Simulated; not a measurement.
# MoCl, PBE with spin-orbit coupling: a self-consistent calculation at fixed positions

Program: an electronic-structure code (development build), plane waves with its own PAW datasets. The cell is a known structure type with other elements put in, at an estimated volume. It was generated, and needn't be a real material.

## Input

Lengths are in Å, energies in eV and positions fractional. Keys for the starting density, mixing and convergence are left out.

```yaml
crystal:
  lattice:
    - [-2.75661235, 2.93198375, 0.0]
    - [2.75661235, 0.0, 3.12927543]
    - [2.75661235, 2.93198375, 0.0]
  atoms:
    - { symbol: Mo, position: [0.0, 0.0, 0.0], spin: 2, spin_axis: [-0.50028, 0.6989, 0.51113] }
    - { symbol: Cl, position: [0.5, 0.0, 0.5] }
kpoints:
  mp_grid: { grid: [5, 6, 5], shift: [0.5, 0.5, 0.5] }
magnetization:
  noncollinear: true
  spin_orbit: true
scf:
  occupations: { method: cold, width: 0.0136 }
hamiltonian:
  pseudopotentials: { kind: paw_fr }
  xc: pbe
basis:
  ecutwfc: 420
```

## Result

- Free energy: -6034.0413 eV per cell, -3017.0207 eV per atom (its zero depends on the PAW datasets)
- Energy extrapolated to zero smearing: -6034.0413 eV per cell
- Valence electrons: 21
- k-points at the start of the run: 75
- Spin: spinor wavefunctions
- Total spin moment of the cell: about (0.0, 0.2, 4.7) μB

Electrons near each atom are the smooth valence density's integral over a sphere (radii in Å: Mo 1.40, Cl 1.28). The spheres may overlap, only waves up to 11 Å⁻¹ are summed, and the values aren't ionic charges. The spin moments are the program's own, under a smooth weight round each atom that overlaps its neighbours', so an atom can show some of a neighbour's spin and they needn't add up to the total.

| Atom | Electrons | Spin moment (x, y, z), μB |
|---|---|---|
| Mo 1 | 12.22 | 0.02, 0.11, 2.96 |
| Cl 2 | 6.19 | 0.00, 0.01, 0.19 |

Long-wave Fourier components of the smooth valence density, as its integral over the cell times exp(-iG·r), in electrons:

| h k l | d, Å | Re | Im |
|---|---|---|---|
| 0 0 1 | 3.380 | 4.62 | 0.00 |
| 0 1 1 | 3.380 | 4.62 | 0.00 |
| 1 0 0 | 3.380 | 4.62 | 0.00 |
| 1 -1 0 | 3.380 | 4.62 | 0.00 |
| 0 1 0 | 3.129 | 11.8 | 0.00 |
| 1 0 1 | 2.932 | 11.0 | 0.00 |
| 1 -1 -1 | 2.757 | 10.2 | 0.00 |
| 1 -1 1 | 2.140 | 6.78 | 0.00 |
| 1 1 1 | 2.140 | 6.78 | 0.00 |
| 1 0 -1 | 2.068 | 6.33 | 0.00 |
| 1 -2 -1 | 2.068 | 6.33 | 0.00 |
| 0 1 2 | 2.008 | 5.98 | 0.00 |
| 2 -1 0 | 2.008 | 5.98 | 0.00 |
| 0 1 -1 | 1.851 | 2.88 | 0.00 |

This state isn't known to be the ground state.
